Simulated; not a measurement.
# Zr4CuSi4, a composed functional: a self-consistent calculation at fixed positions

Program: an electronic-structure code (development build), plane waves with its own PAW datasets. The cell is a known structure type with other elements put in, at an estimated volume. It was generated, and needn't be a real material.

## Input

Lengths are in Å, energies in eV and positions fractional. Keys for the starting density, mixing and convergence are left out.

```yaml
crystal:
  lattice:
    - [0.0, 3.707021, 0.0]
    - [4.79195, -1.85351, 0.0]
    - [-1.878532, 1.85351, -8.042973]
  atoms:
    - { symbol: Zr, position: [0.10824, 0.83548, 0.619] }
    - { symbol: Zr, position: [0.89176, 0.16452, 0.381] }
    - { symbol: Zr, position: [0.75394, 0.34985, 0.84197] }
    - { symbol: Zr, position: [0.24606, 0.65015, 0.15803] }
    - { symbol: Cu, position: [0.0, 0.0, 0.0] }
    - { symbol: Si, position: [0.384, 0.3815, 0.6135] }
    - { symbol: Si, position: [0.616, 0.6185, 0.3865] }
    - { symbol: Si, position: [0.4622, 0.7747, 0.8503] }
    - { symbol: Si, position: [0.5378, 0.2253, 0.1497] }
kpoints:
  mp_grid: { grid: [5, 4, 3], shift: [0.0, 0.5, 0.0] }
magnetization:
  spin_polarized: false
scf:
  occupations: { method: fermi_dirac, width: 0.0125 }
  lower_state_search: "off"
hamiltonian:
  pseudopotentials: { kind: paw }
  xc:
    exchange: { pbe: { weight: 1.0, kappa: 0.789, mu: 0.2251 } }
    correlation: { pbe: { weight: 1.0, beta: 0.0461 } }
basis:
  ecutwfc: 420
```

## Result

- Free energy: -25972.5576 eV per cell, -2885.8397 eV per atom (its zero depends on the PAW datasets)
- Energy extrapolated to zero smearing: -25972.5559 eV per cell
- Valence electrons: 83
- k-points at the start of the run: 30
- Spin: not polarised

Electrons near each atom are the smooth valence density's integral over a sphere (radii in Å: Zr 1.40, Cu 1.40, Si 1.40). The spheres may overlap, only waves up to 11 Å⁻¹ are summed, and the values aren't ionic charges.

| Atom | Electrons |
|---|---|
| Zr 1 | 10.26 |
| Zr 2 | 10.26 |
| Zr 3 | 10.25 |
| Zr 4 | 10.25 |
| Cu 5 | 19.06 |
| Si 6 | 3.93 |
| Si 7 | 3.93 |
| Si 8 | 3.90 |
| Si 9 | 3.90 |

Long-wave Fourier components of the smooth valence density, as its integral over the cell times exp(-iG·r), in electrons:

| h k l | d, Å | Re | Im |
|---|---|---|---|
| 0 0 1 | 8.043 | 13.1 | 0.00 |
| 0 1 0 | 4.666 | 12.7 | 0.00 |
| 0 1 -1 | 4.505 | 7.79 | 0.00 |
| 0 0 2 | 4.021 | 10.3 | 0.00 |
| 0 1 1 | 3.688 | 7.91 | 0.00 |
| 0 1 -2 | 3.460 | 1.71 | 0.00 |
| 1 0 0 | 3.428 | 21.2 | 0.00 |
| 1 -1 1 | 3.428 | 21.2 | 0.00 |
| 1 0 1 | 3.312 | 4.16 | 0.00 |
| 1 -1 0 | 3.312 | 4.16 | 0.00 |
| 1 0 -1 | 3.016 | 11.4 | 0.00 |
| 1 -1 2 | 3.016 | 11.4 | 0.00 |
| 1 0 2 | 2.794 | -2.54 | 0.00 |
| 1 -1 -1 | 2.794 | -2.54 | 0.00 |

This state isn't known to be the ground state.
